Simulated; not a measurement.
# Co, PBE: a self-consistent calculation at fixed positions

Program: an electronic-structure code (development build), plane waves with its own PAW datasets. The system is an isolated atom, molecule or cluster in a periodic box.

## Input

Lengths are in Å, energies in eV and positions fractional. Keys for the starting density, mixing and convergence are left out.

```yaml
crystal:
  lattice:
    - [5.724661, 0.0, 0.0]
    - [0.0, 8.422888, 0.0]
    - [0.0, 0.0, 8.138317]
  atoms:
    - { symbol: Co, position: [0.781402, 0.993985, 0.789706] }
kpoints:
  mp_grid: { grid: [1, 1, 1], shift: [0.0, 0.0, 0.0] }
magnetization:
  spin_polarized: false
scf:
  occupations: { method: fermi_dirac }
  lower_state_search: "off"
hamiltonian:
  pseudopotentials: { kind: paw }
  xc: pbe
basis:
  ecutwfc: 420
```

## Result

- Free energy: -5119.9065 eV per cell, -5119.9065 eV per atom (its zero depends on the PAW datasets)
- Energy extrapolated to zero smearing: -5119.5798 eV per cell
- Valence electrons: 17
- k-points at the start of the run: 1
- Spin: not polarised

Electrons near each atom are the smooth valence density's integral over a sphere (radii in Å: Co 1.39). The spheres may overlap, only waves up to 11 Å⁻¹ are summed, and the values aren't ionic charges.

| Atom | Electrons |
|---|---|
| Co 1 | 15.73 |

Long-wave Fourier components of the smooth valence density, as its integral over the cell times exp(-iG·r), in electrons:

| h k l | d, Å | Re | Im |
|---|---|---|---|
| 0 1 0 | 8.423 | 16.2 | 0.61 |
| 0 0 1 | 8.138 | 3.98 | 15.6 |
| 0 1 1 | 5.853 | 3.24 | 15.1 |
| 0 1 -1 | 5.853 | 4.37 | -14.8 |
| 1 0 0 | 5.725 | 3.00 | 15.0 |
| 1 1 0 | 4.735 | 2.34 | 14.5 |
| 1 -1 0 | 4.735 | 3.43 | 14.3 |
| 1 0 1 | 4.682 | -13.2 | 6.34 |
| 1 0 -1 | 4.682 | 14.6 | 0.77 |
| 0 2 0 | 4.211 | 14.3 | 1.08 |
| 1 1 1 | 4.093 | -13.0 | 5.63 |
| 1 1 -1 | 4.093 | 14.1 | 1.27 |
| 1 -1 1 | 4.093 | -12.5 | 6.59 |
| 1 -1 -1 | 4.093 | 14.1 | 0.20 |

This state isn't known to be the ground state.
